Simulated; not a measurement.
# Ba2CaTeO6, PBE: a self-consistent calculation at fixed positions

Program: an electronic-structure code (development build), plane waves with its own PAW datasets. The cell is strained, with displaced atoms. It was generated, and needn't be a real material.

## Input

Lengths are in Å, energies in eV and positions fractional. Keys for the starting density, mixing and convergence are left out.

```yaml
crystal:
  lattice:
    - [-0.041604, 4.248137, 4.244883]
    - [4.170093, -0.008627, 4.211906]
    - [4.129563, 4.174631, 0.031902]
  atoms:
    - { symbol: Ba, position: [0.250516, 0.260585, 0.234777] }
    - { symbol: Ba, position: [0.756224, 0.74392, 0.753931] }
    - { symbol: Ca, position: [0.018777, 0.010093, 0.972471] }
    - { symbol: Te, position: [0.477175, 0.525108, 0.499436] }
    - { symbol: O, position: [0.760387, 0.238116, 0.267325] }
    - { symbol: O, position: [0.262024, 0.752765, 0.261345] }
    - { symbol: O, position: [0.268034, 0.747846, 0.729618] }
    - { symbol: O, position: [0.707288, 0.275929, 0.744949] }
    - { symbol: O, position: [0.283485, 0.262258, 0.726786] }
    - { symbol: O, position: [0.73101, 0.753608, 0.270908] }
kpoints:
  mp_grid: { grid: [4, 4, 4], shift: [0.0, 0.0, 0.0] }
magnetization:
  spin_polarized: false
scf:
  occupations: { method: fermi_dirac }
  lower_state_search: "off"
hamiltonian:
  pseudopotentials: { kind: paw }
  xc: pbe
basis:
  ecutwfc: 420
```

## Result

- Free energy: -24108.3074 eV per cell, -2410.8307 eV per atom (its zero depends on the PAW datasets)
- Energy extrapolated to zero smearing: -24108.3074 eV per cell
- Valence electrons: 82
- k-points at the start of the run: 36
- Spin: not polarised

Electrons near each atom are the smooth valence density's integral over a sphere (radii in Å: Ba 1.40, Ca 1.40, Te 1.40, O 0.95). The spheres may overlap, only waves up to 11 Å⁻¹ are summed, and the values aren't ionic charges.

| Atom | Electrons |
|---|---|
| Ba 1 | 7.37 |
| Ba 2 | 7.36 |
| Ca 3 | 8.94 |
| Te 4 | 15.01 |
| O 5 | 5.62 |
| O 6 | 5.74 |
| O 7 | 5.78 |
| O 8 | 5.69 |
| O 9 | 5.74 |
| O 10 | 5.66 |

Long-wave Fourier components of the smooth valence density, as its integral over the cell times exp(-iG·r), in electrons:

| h k l | d, Å | Re | Im |
|---|---|---|---|
| 1 0 0 | 4.906 | -8.33 | -2.60 |
| 0 1 0 | 4.855 | -5.92 | 1.46 |
| 1 1 1 | 4.841 | -7.91 | 0.19 |
| 0 0 1 | 4.793 | -7.36 | 1.24 |
| 1 0 1 | 4.215 | 18.3 | -0.14 |
| 1 1 0 | 4.212 | 18.2 | -0.48 |
| 0 1 1 | 4.170 | 17.8 | -3.40 |
| 2 1 1 | 3.002 | 13.2 | -0.33 |
| 1 -1 0 | 2.994 | 12.5 | 1.95 |
| 1 0 -1 | 2.963 | 12.4 | 1.63 |
| 1 2 1 | 2.963 | 12.2 | -1.78 |
| 0 1 -1 | 2.957 | 12.1 | -1.67 |
| 1 1 2 | 2.936 | 12.3 | 0.90 |
| 2 0 1 | 2.564 | -1.07 | -2.07 |

This state isn't known to be the ground state.
